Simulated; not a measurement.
# Br4Se4, PBE0: a self-consistent calculation at fixed positions

Program: an electronic-structure code (development build), plane waves with its own PAW datasets. The cell is strained, with displaced atoms. It was generated, and needn't be a real material.

## Input

Lengths are in Å, energies in eV and positions fractional. Keys for the starting density, mixing and convergence are left out.

```yaml
crystal:
  lattice:
    - [-13.848424, 0.105107, 0.119972]
    - [0.002556, -3.328458, 2.592263]
    - [-0.047827, 3.291672, 2.545533]
  atoms:
    - { symbol: Br, position: [0.830005, 0.960047, 0.078987] }
    - { symbol: Br, position: [0.169279, 0.055294, 0.93862] }
    - { symbol: Br, position: [0.667352, 0.425748, 0.580794] }
    - { symbol: Br, position: [0.333395, 0.567962, 0.42705] }
    - { symbol: Se, position: [0.940738, 0.203833, 0.470811] }
    - { symbol: Se, position: [0.052368, 0.431383, 0.190396] }
    - { symbol: Se, position: [0.548817, 0.672875, 0.940795] }
    - { symbol: Se, position: [0.447624, 0.938994, 0.685064] }
kpoints:
  mp_grid: { grid: [1, 3, 3], shift: [0, 0, 0] }
magnetization:
  spin_polarized: false
scf:
  occupations: { method: cold, width: 0.1618 }
hamiltonian:
  pseudopotentials: { kind: paw }
  xc: pbe0
basis:
  ecutwfc: 420
```

## Result

The hybrid ran on the mesh above. Its free energy and density were then corrected to a 2×5×5 mesh, by adding the change that a PBE run showed between the two meshes.

- Free energy: -33021.5390 eV per cell, -4127.6924 eV per atom (its zero depends on the PAW datasets)
- Valence electrons: 92
- k-points at the start of the run: 5
- Spin: not polarised

Electrons near each atom are the smooth valence density's integral over a sphere (radii in Å: Br 1.40, Se 1.40). The spheres may overlap, only waves up to 11 Å⁻¹ are summed, and the values aren't ionic charges.

| Atom | Electrons |
|---|---|
| Br 1 | 6.09 |
| Br 2 | 6.07 |
| Br 3 | 6.12 |
| Br 4 | 6.08 |
| Se 5 | 15.01 |
| Se 6 | 15.03 |
| Se 7 | 15.10 |
| Se 8 | 15.06 |

Long-wave Fourier components of the smooth valence density, as its integral over the cell times exp(-iG·r), in electrons:

| h k l | d, Å | Re | Im |
|---|---|---|---|
| 1 0 0 | 13.846 | -0.54 | 0.33 |
| 2 0 0 | 6.923 | 33.6 | 1.49 |
| 3 0 0 | 4.615 | -2.19 | 0.21 |
| 0 1 0 | 4.087 | -1.58 | -1.99 |
| 0 0 1 | 4.030 | -0.88 | 1.86 |
| 1 1 0 | 3.924 | -3.57 | -31.3 |
| 1 -1 0 | 3.915 | -7.13 | 30.5 |
| 1 0 1 | 3.894 | -7.14 | -29.1 |
| 1 0 -1 | 3.846 | -5.55 | 27.2 |
| 2 1 0 | 3.526 | 1.28 | 18.6 |
| 2 0 1 | 3.519 | -4.01 | -17.8 |
| 2 -1 0 | 3.512 | -5.68 | 18.4 |
| 4 0 0 | 3.461 | 4.19 | 0.67 |
| 2 0 -1 | 3.448 | 3.90 | -21.4 |

This state isn't known to be the ground state.
